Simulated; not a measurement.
# V2Cr4O8, a composed functional: a self-consistent calculation at fixed positions

Program: an electronic-structure code (development build), plane waves with its own PAW datasets. The cell is a known structure type with other elements put in, at an estimated volume. It was generated, and needn't be a real material.

## Input

Lengths are in Å, energies in eV and positions fractional. Keys for the starting density, mixing and convergence are left out.

```yaml
crystal:
  lattice:
    - [0.0, 4.21471629, 4.21471629]
    - [4.21471629, 0.0, 4.21471629]
    - [4.21471629, 4.21471629, 0.0]
  atoms:
    - { symbol: V, position: [0.125, 0.125, 0.125] }
    - { symbol: V, position: [0.875, 0.875, 0.875] }
    - { symbol: Cr, position: [0.5, 0.5, 0.5] }
    - { symbol: Cr, position: [0.0, 0.5, 0.5] }
    - { symbol: Cr, position: [0.5, 0.5, 0.0] }
    - { symbol: Cr, position: [0.5, 0.0, 0.5] }
    - { symbol: O, position: [0.26265, 0.26265, 0.26265] }
    - { symbol: O, position: [0.28795, 0.73735, 0.73735] }
    - { symbol: O, position: [0.26265, 0.26265, 0.71205] }
    - { symbol: O, position: [0.73735, 0.28795, 0.73735] }
    - { symbol: O, position: [0.71205, 0.26265, 0.26265] }
    - { symbol: O, position: [0.73735, 0.73735, 0.73735] }
    - { symbol: O, position: [0.26265, 0.71205, 0.26265] }
    - { symbol: O, position: [0.73735, 0.73735, 0.28795] }
kpoints:
  mp_grid: { grid: [4, 4, 4], shift: [0.0, 0.0, 0.0] }
magnetization:
  spin_polarized: false
scf:
  occupations: { method: fermi_dirac }
  lower_state_search: "off"
hamiltonian:
  pseudopotentials: { kind: paw }
  xc: { exchange: { slater: 0.19, rpw86: 0.81 }, correlation: lda }
basis:
  ecutwfc: 420
```

## Result

- Free energy: -24118.5001 eV per cell, -1722.7500 eV per atom (its zero depends on the PAW datasets)
- Energy extrapolated to zero smearing: -24118.0800 eV per cell
- Valence electrons: 130
- k-points at the start of the run: 8
- Spin: not polarised

Electrons near each atom are the smooth valence density's integral over a sphere (radii in Å: V 1.40, Cr 1.40, O 0.95). The spheres may overlap, only waves up to 11 Å⁻¹ are summed, and the values aren't ionic charges.

| Atom | Electrons |
|---|---|
| V 1 | 12.37 |
| V 2 | 12.37 |
| Cr 3 | 14.06 |
| Cr 4 | 14.06 |
| Cr 5 | 14.06 |
| Cr 6 | 14.06 |
| O 7 | 5.77 |
| O 8 | 5.77 |
| O 9 | 5.77 |
| O 10 | 5.77 |
| O 11 | 5.77 |
| O 12 | 5.77 |
| O 13 | 5.77 |
| O 14 | 5.77 |

Long-wave Fourier components of the smooth valence density, as its integral over the cell times exp(-iG·r), in electrons:

| h k l | d, Å | Re | Im |
|---|---|---|---|
| 0 0 1 | 4.867 | -13.6 | 0.00 |
| 0 1 0 | 4.867 | -13.6 | 0.00 |
| 1 0 0 | 4.867 | -13.6 | 0.00 |
| 1 1 1 | 4.867 | 13.6 | 0.00 |
| 0 1 -1 | 2.980 | 17.4 | 0.00 |
| 1 0 -1 | 2.980 | 17.4 | 0.00 |
| 1 1 2 | 2.980 | -17.4 | 0.00 |
| 1 2 1 | 2.980 | -17.4 | 0.00 |
| 1 -1 0 | 2.980 | 17.4 | 0.00 |
| 2 1 1 | 2.980 | -17.4 | 0.00 |
| 0 1 2 | 2.542 | -25.9 | 0.00 |
| 0 2 1 | 2.542 | -25.9 | 0.00 |
| 1 0 2 | 2.542 | -25.9 | 0.00 |
| 1 1 -1 | 2.542 | 25.9 | 0.00 |

This state isn't known to be the ground state.
